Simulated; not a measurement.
# S, PBE: a self-consistent calculation at fixed positions

Program: an electronic-structure code (development build), plane waves with its own PAW datasets. The system is an isolated atom, molecule or cluster in a periodic box.

## Input

Lengths are in Å, energies in eV and positions fractional. Keys for the starting density, mixing and convergence are left out.

```yaml
crystal:
  lattice:
    - [9.113345, 0.0, 0.0]
    - [0.0, 10.082739, 0.0]
    - [0.0, 0.0, 11.109248]
  atoms:
    - { symbol: S, position: [0.762381, 0.580216, 0.347028] }
kpoints:
  mp_grid: { grid: [1, 1, 1], shift: [0.0, 0.0, 0.0] }
magnetization:
  spin_polarized: false
scf:
  occupations: { method: fermi_dirac }
  lower_state_search: "off"
hamiltonian:
  pseudopotentials: { kind: paw }
  xc: pbe
basis:
  ecutwfc: 420
```

## Result

- Free energy: -898.3506 eV per cell, -898.3506 eV per atom (its zero depends on the PAW datasets)
- Energy extrapolated to zero smearing: -898.1596 eV per cell
- Valence electrons: 6
- k-points at the start of the run: 1
- Spin: not polarised

Electrons near each atom are the smooth valence density's integral over a sphere (radii in Å: S 1.32). The spheres may overlap, only waves up to 11 Å⁻¹ are summed, and the values aren't ionic charges.

| Atom | Electrons |
|---|---|
| S 1 | 4.69 |

Long-wave Fourier components of the smooth valence density, as its integral over the cell times exp(-iG·r), in electrons:

| h k l | d, Å | Re | Im |
|---|---|---|---|
| 0 0 1 | 11.109 | -3.21 | -4.60 |
| 0 1 0 | 10.083 | -4.84 | 2.67 |
| 1 0 0 | 9.113 | 0.42 | 5.41 |
| 0 1 1 | 7.466 | 4.64 | 2.28 |
| 0 1 -1 | 7.466 | 0.55 | -5.14 |
| 1 0 1 | 7.046 | 3.93 | -3.22 |
| 1 0 -1 | 7.046 | -4.38 | -2.57 |
| 1 1 0 | 6.761 | -2.75 | -4.18 |
| 1 -1 0 | 6.761 | 2.07 | -4.56 |
| 1 1 1 | 5.776 | -1.74 | 4.35 |
| 1 1 -1 | 5.776 | 4.69 | 0.13 |
| 1 -1 1 | 5.776 | -4.61 | 0.85 |
| 1 -1 -1 | 5.776 | 2.39 | 4.03 |
| 0 0 2 | 5.555 | -1.58 | 4.31 |

This state isn't known to be the ground state.
